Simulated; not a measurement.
# NiB11P12, PBE +U: a self-consistent calculation at fixed positions

Program: an electronic-structure code (development build), plane waves with its own PAW datasets. The cell is a crystal's, with a point defect. It was generated, and needn't be a real material.

## Input

Lengths are in Å, energies in eV and positions fractional. Keys for the starting density, mixing and convergence are left out.

```yaml
crystal:
  lattice:
    - [0.0, 4.58241014, 4.58241014]
    - [4.58241014, 0.0, 4.58241014]
    - [6.87361521, 6.87361521, 0.0]
  atoms:
    - { symbol: Ni, position: [0.0, 0.0, 0.0], spin: 2.0 }
    - { symbol: B, position: [0.0, 0.0, 0.333333333] }
    - { symbol: B, position: [0.0, 0.0, 0.666666667] }
    - { symbol: B, position: [0.0, 0.5, 0.0] }
    - { symbol: B, position: [0.0, 0.5, 0.333333333] }
    - { symbol: B, position: [0.0, 0.5, 0.666666667] }
    - { symbol: B, position: [0.5, 0.0, 0.0] }
    - { symbol: B, position: [0.5, 0.0, 0.333333333] }
    - { symbol: B, position: [0.5, 0.0, 0.666666667] }
    - { symbol: B, position: [0.5, 0.5, 0.0] }
    - { symbol: B, position: [0.5, 0.5, 0.333333333] }
    - { symbol: B, position: [0.5, 0.5, 0.666666667] }
    - { symbol: P, position: [0.125, 0.125, 0.083333333] }
    - { symbol: P, position: [0.125, 0.125, 0.416666667] }
    - { symbol: P, position: [0.125, 0.125, 0.75] }
    - { symbol: P, position: [0.125, 0.625, 0.083333333] }
    - { symbol: P, position: [0.125, 0.625, 0.416666667] }
    - { symbol: P, position: [0.125, 0.625, 0.75] }
    - { symbol: P, position: [0.625, 0.125, 0.083333333] }
    - { symbol: P, position: [0.625, 0.125, 0.416666667] }
    - { symbol: P, position: [0.625, 0.125, 0.75] }
    - { symbol: P, position: [0.625, 0.625, 0.083333333] }
    - { symbol: P, position: [0.625, 0.625, 0.416666667] }
    - { symbol: P, position: [0.625, 0.625, 0.75] }
kpoints:
  mp_grid: { grid: [4, 4, 3], shift: [0.0, 0.0, 0.0] }
magnetization:
  spin_polarized: true
scf:
  occupations: { method: gaussian, width: 0.0146 }
hamiltonian:
  pseudopotentials: { kind: paw }
  xc: pbe
  hubbard:
    projectors: all-electron-ortho-atomic
    sites: [{ species: Ni, l: d, u_eff: 5.85 }]
basis:
  ecutwfc: 420
total_charge: -1
```

## Result

- Free energy: -16617.9052 eV per cell, -692.4127 eV per atom (its zero depends on the PAW datasets)
- Energy extrapolated to zero smearing: -16617.9052 eV per cell
- Valence electrons: 112
- k-points at the start of the run: 17
- Spin: collinear, with every site's spin moment under 0.01 μB

Electrons near each atom are the smooth valence density's integral over a sphere (radii in Å: Ni 1.38, B 1.15, P 1.39). The spheres may overlap, only waves up to 11 Å⁻¹ are summed, and the values aren't ionic charges.

| Atom | Electrons |
|---|---|
| Ni 1 | 19.33 |
| B 2 | 3.24 |
| B 3 | 3.24 |
| B 4 | 3.22 |
| B 5 | 3.23 |
| B 6 | 3.23 |
| B 7 | 3.22 |
| B 8 | 3.23 |
| B 9 | 3.23 |
| B 10 | 3.22 |
| B 11 | 3.25 |
| B 12 | 3.25 |
| P 13 | 5.42 |
| P 14 | 5.16 |
| P 15 | 5.44 |
| P 16 | 5.42 |
| P 17 | 5.16 |
| P 18 | 5.16 |
| P 19 | 5.42 |
| P 20 | 5.16 |
| P 21 | 5.16 |
| P 22 | 5.16 |
| P 23 | 5.16 |
| P 24 | 5.17 |

Eigenvalues of the Hubbard occupation matrices (spin up; spin down):

- Ni 1 3d: 0.88 0.88 0.90 0.94 0.94; 0.88 0.88 0.90 0.94 0.94

Long-wave Fourier components of the smooth valence density, as its integral over the cell times exp(-iG·r), in electrons:

| h k l | d, Å | Re | Im |
|---|---|---|---|
| 0 0 1 | 7.937 | 14.7 | -0.02 |
| 1 1 1 | 5.612 | 14.2 | 0.04 |
| 0 1 0 | 5.291 | 14.2 | -0.09 |
| 0 1 1 | 5.291 | 14.1 | 0.00 |
| 1 0 0 | 5.291 | 14.2 | -0.09 |
| 1 0 1 | 5.291 | 14.1 | 0.00 |
| 1 1 0 | 4.582 | 13.7 | -0.01 |
| 1 1 2 | 4.582 | 13.8 | 0.07 |
| 0 0 2 | 3.969 | 13.4 | -0.12 |
| 0 1 2 | 3.850 | 13.2 | 0.00 |
| 0 1 -1 | 3.850 | 13.3 | -0.02 |
| 1 0 2 | 3.850 | 13.2 | 0.00 |
| 1 0 -1 | 3.850 | 13.3 | -0.02 |
| 1 1 3 | 3.240 | 12.7 | -0.02 |

This state isn't known to be the ground state.
